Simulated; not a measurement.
# O8Ta2Lu2, a composed functional: a self-consistent calculation at fixed positions

Program: an electronic-structure code (development build), plane waves with its own PAW datasets. The cell matches entry 1530904 of the Crystallography Open Database, at 1.003 times its volume per atom.

## Input

Lengths are in Å, energies in eV and positions fractional. Keys for the starting density, mixing and convergence are left out.

```yaml
crystal:
  lattice:
    - [5.24491, 0.0, 0.0]
    - [0.0, 5.429082, 0.0]
    - [-0.536652, 0.0, 5.038246]
  atoms:
    - { symbol: O, position: [0.0995, 0.0844, 0.2505] }
    - { symbol: O, position: [0.4005, 0.0844, 0.7495] }
    - { symbol: O, position: [0.9005, 0.9156, 0.7495] }
    - { symbol: O, position: [0.5995, 0.9156, 0.2505] }
    - { symbol: O, position: [0.5018, 0.433, 0.2704] }
    - { symbol: O, position: [0.9982, 0.433, 0.7296] }
    - { symbol: O, position: [0.4982, 0.567, 0.7296] }
    - { symbol: O, position: [0.0018, 0.567, 0.2704] }
    - { symbol: Ta, position: [0.25, 0.3038, 0.0] }
    - { symbol: Ta, position: [0.75, 0.6962, 0.0] }
    - { symbol: Lu, position: [0.25, 0.7681, 0.5] }
    - { symbol: Lu, position: [0.75, 0.2319, 0.5] }
kpoints:
  mp_grid: { grid: [4, 4, 4], shift: [0.0, 0.5, 0.5] }
magnetization:
  spin_polarized: false
scf:
  occupations: { method: fermi_dirac, width: 0.0288 }
  lower_state_search: "off"
hamiltonian:
  pseudopotentials: { kind: paw }
  xc:
    exchange: { pbe: { weight: 1.0, kappa: 1.07, mu: 0.2351 } }
    correlation: lyp
total_charge: 1
basis:
  ecutwfc: 420
```

## Result

- Free energy: -53986.8499 eV per cell, -4498.9042 eV per atom (its zero depends on the PAW datasets)
- Energy extrapolated to zero smearing: -53986.8401 eV per cell
- Valence electrons: 123
- k-points at the start of the run: 16
- Spin: not polarised

Electrons near each atom are the smooth valence density's integral over a sphere (radii in Å: O 0.95, Ta 1.40, Lu 1.40). The spheres may overlap, only waves up to 11 Å⁻¹ are summed, and the values aren't ionic charges.

| Atom | Electrons |
|---|---|
| O 1 | 5.68 |
| O 2 | 5.68 |
| O 3 | 5.68 |
| O 4 | 5.68 |
| O 5 | 5.85 |
| O 6 | 5.85 |
| O 7 | 5.85 |
| O 8 | 5.85 |
| Ta 9 | 11.57 |
| Ta 10 | 11.57 |
| Lu 11 | 23.31 |
| Lu 12 | 23.31 |

Long-wave Fourier components of the smooth valence density, as its integral over the cell times exp(-iG·r), in electrons:

| h k l | d, Å | Re | Im |
|---|---|---|---|
| 0 1 0 | 5.429 | -2.74 | 0.00 |
| 0 0 1 | 5.038 | -26.3 | 0.00 |
| 1 1 0 | 3.761 | 17.3 | 0.00 |
| 1 -1 0 | 3.761 | -17.3 | 0.00 |
| 0 1 1 | 3.693 | -7.16 | 0.00 |
| 0 1 -1 | 3.693 | -7.16 | 0.00 |
| 1 1 -1 | 3.131 | -47.7 | 0.00 |
| 1 -1 -1 | 3.131 | 47.7 | 0.00 |
| 1 1 1 | 2.909 | -45.3 | 0.00 |
| 1 -1 1 | 2.909 | 45.3 | 0.00 |
| 0 2 0 | 2.715 | -21.0 | 0.00 |
| 2 0 0 | 2.608 | -20.8 | 0.00 |
| 0 0 2 | 2.519 | 9.69 | 0.00 |
| 2 0 -1 | 2.423 | 33.2 | 0.00 |

This state isn't known to be the ground state.
